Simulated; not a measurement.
# Nb3Mn3Ge3, PBE: a self-consistent calculation at fixed positions

Program: an electronic-structure code (development build), plane waves with its own PAW datasets. The cell is strained, with displaced atoms. It was generated, and needn't be a real material.

## Input

Lengths are in Å, energies in eV and positions fractional. Keys for the starting density, mixing and convergence are left out.

```yaml
crystal:
  lattice:
    - [6.905408, -0.116616, 0.042434]
    - [-3.553696, 5.586484, -0.110249]
    - [0.023559, -0.057078, 3.618736]
  atoms:
    - { symbol: Nb, position: [0.54995, 0.006462, 0.514719] }
    - { symbol: Nb, position: [0.395341, 0.402982, 0.509133] }
    - { symbol: Nb, position: [0.999023, 0.606971, 0.523715] }
    - { symbol: Mn, position: [0.240466, 0.994385, 0.021282] }
    - { symbol: Mn, position: [0.771257, 0.791042, 0.01083] }
    - { symbol: Mn, position: [0.045979, 0.260759, 0.980936] }
    - { symbol: Ge, position: [0.347753, 0.658505, 0.913244] }
    - { symbol: Ge, position: [0.649155, 0.326839, 0.985907] }
    - { symbol: Ge, position: [0.035631, 0.999627, 0.509737] }
kpoints:
  mp_grid: { grid: [3, 3, 5], shift: [0.0, 0.0, 0.5] }
magnetization:
  spin_polarized: false
scf:
  occupations: { method: fermi_dirac, width: 0.0661 }
  lower_state_search: "off"
hamiltonian:
  pseudopotentials: { kind: paw }
  xc: pbe
basis:
  ecutwfc: 420
```

## Result

- Free energy: -38237.9256 eV per cell, -4248.6584 eV per atom (its zero depends on the PAW datasets)
- Energy extrapolated to zero smearing: -38237.8599 eV per cell
- Valence electrons: 126
- k-points at the start of the run: 23
- Spin: not polarised

Electrons near each atom are the smooth valence density's integral over a sphere (radii in Å: Nb 1.40, Mn 1.40, Ge 1.40). The spheres may overlap, only waves up to 11 Å⁻¹ are summed, and the values aren't ionic charges.

| Atom | Electrons |
|---|---|
| Nb 1 | 11.37 |
| Nb 2 | 11.49 |
| Nb 3 | 11.32 |
| Mn 4 | 15.05 |
| Mn 5 | 14.63 |
| Mn 6 | 14.77 |
| Ge 7 | 13.67 |
| Ge 8 | 13.44 |
| Ge 9 | 13.91 |

Long-wave Fourier components of the smooth valence density, as its integral over the cell times exp(-iG·r), in electrons:

| h k l | d, Å | Re | Im |
|---|---|---|---|
| 1 -1 0 | 5.947 | 10.8 | -4.44 |
| 1 0 0 | 5.764 | 5.16 | -10.1 |
| 0 1 0 | 5.524 | 9.42 | -0.38 |
| 0 0 1 | 3.617 | 19.3 | 8.71 |
| 2 -1 0 | 3.451 | 18.8 | 0.75 |
| 1 -2 0 | 3.297 | 11.2 | -10.6 |
| 1 1 0 | 3.203 | 6.61 | -3.99 |
| 1 -1 1 | 3.128 | -4.82 | 1.20 |
| 1 0 -1 | 3.073 | -6.19 | 4.03 |
| 0 1 -1 | 3.071 | -0.41 | 3.21 |
| 1 0 1 | 3.055 | 0.42 | 0.53 |
| 1 -1 -1 | 3.054 | 7.08 | 7.57 |
| 0 1 1 | 2.983 | -4.18 | -6.24 |
| 2 -2 0 | 2.974 | -0.12 | 6.99 |

This state isn't known to be the ground state.
